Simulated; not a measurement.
# Sn2B4O12Mg2, r2SCAN: a self-consistent calculation at fixed positions

Program: an electronic-structure code (development build), plane waves with its own PAW datasets. The cell is disordered. It was generated, and needn't be a real material.

## Input

Lengths are in Å, energies in eV and positions fractional. Keys for the starting density, mixing and convergence are left out.

```yaml
crystal:
  lattice:
    - [5.578029, -1.977367, 0.023028]
    - [0.542806, 6.025, -0.460227]
    - [-0.203665, -0.164127, 5.650503]
  atoms:
    - { symbol: Sn, position: [0.128353, 0.62766, 0.251167] }
    - { symbol: Sn, position: [0.694032, 0.326261, 0.335361] }
    - { symbol: B, position: [0.443377, 0.729465, 0.563943] }
    - { symbol: B, position: [0.792362, 0.799083, 0.403746] }
    - { symbol: B, position: [0.884667, 0.96499, 0.768218] }
    - { symbol: B, position: [0.170379, 0.972784, 0.047964] }
    - { symbol: O, position: [0.801167, 0.270107, 0.834053] }
    - { symbol: O, position: [0.348994, 0.992878, 0.760392] }
    - { symbol: O, position: [0.355954, 0.034377, 0.3493] }
    - { symbol: O, position: [0.169632, 0.232641, 0.300967] }
    - { symbol: O, position: [0.625691, 0.04874, 0.611834] }
    - { symbol: O, position: [0.85473, 0.78121, 0.064907] }
    - { symbol: O, position: [0.510175, 0.988232, 0.08048] }
    - { symbol: O, position: [0.650831, 0.525114, 0.69991] }
    - { symbol: O, position: [0.11194, 0.934833, 0.532129] }
    - { symbol: O, position: [0.597124, 0.772877, 0.87911] }
    - { symbol: O, position: [0.982959, 0.220631, 0.555966] }
    - { symbol: O, position: [0.912662, 0.142088, 0.08032] }
    - { symbol: Mg, position: [0.059933, 0.614712, 0.748125] }
    - { symbol: Mg, position: [0.374225, 0.360162, 0.960827] }
kpoints:
  mp_grid: { grid: [3, 3, 3], shift: [0.5, 0.5, 0.5] }
magnetization:
  spin_polarized: false
scf:
  occupations: { method: fermi_dirac }
  lower_state_search: "off"
hamiltonian:
  pseudopotentials: { kind: paw }
  xc: r2scan
basis:
  ecutwfc: 500
```

## Result

- Free energy: -23328.4518 eV per cell, -1166.4226 eV per atom (its zero depends on the PAW datasets)
- Energy extrapolated to zero smearing: -23328.3203 eV per cell
- Valence electrons: 132
- k-points at the start of the run: 14
- Spin: not polarised

Electrons near each atom are the smooth valence density's integral over a sphere (radii in Å: Sn 1.40, B 1.15, O 0.95, Mg 1.40). The spheres may overlap, only waves up to 11 Å⁻¹ are summed, and the values aren't ionic charges.

| Atom | Electrons |
|---|---|
| Sn 1 | 12.38 |
| Sn 2 | 12.18 |
| B 3 | 2.37 |
| B 4 | 2.29 |
| B 5 | 2.37 |
| B 6 | 2.48 |
| O 7 | 5.43 |
| O 8 | 5.48 |
| O 9 | 5.52 |
| O 10 | 5.47 |
| O 11 | 5.53 |
| O 12 | 5.56 |
| O 13 | 5.48 |
| O 14 | 5.55 |
| O 15 | 5.56 |
| O 16 | 5.48 |
| O 17 | 5.48 |
| O 18 | 5.51 |
| Mg 19 | 9.03 |
| Mg 20 | 8.83 |

Long-wave Fourier components of the smooth valence density, as the integral over the cell of the density times exp(-iG·r), in electrons:

| h k l | d, Å | Re | Im |
|---|---|---|---|
| 0 1 0 | 5.838 | 6.47 | -6.33 |
| 1 0 0 | 5.727 | 5.67 | 1.78 |
| 0 0 1 | 5.617 | 1.16 | -0.98 |
| 1 -1 0 | 4.725 | -15.2 | -8.66 |
| 0 1 -1 | 4.306 | 4.86 | 3.74 |
| 1 0 -1 | 4.112 | 1.84 | 5.99 |
| 1 0 1 | 3.916 | -12.9 | -4.71 |
| 0 1 1 | 3.831 | -9.84 | 4.14 |
| 1 -1 1 | 3.716 | 5.47 | 10.2 |
| 1 1 0 | 3.654 | -0.03 | 2.39 |
| 1 -1 -1 | 3.523 | 12.4 | 4.31 |
| 1 1 -1 | 3.220 | -14.0 | 12.3 |
| 1 1 1 | 2.927 | -2.93 | 9.69 |
| 0 2 0 | 2.919 | -3.57 | -4.58 |

This state isn't known to be the ground state.
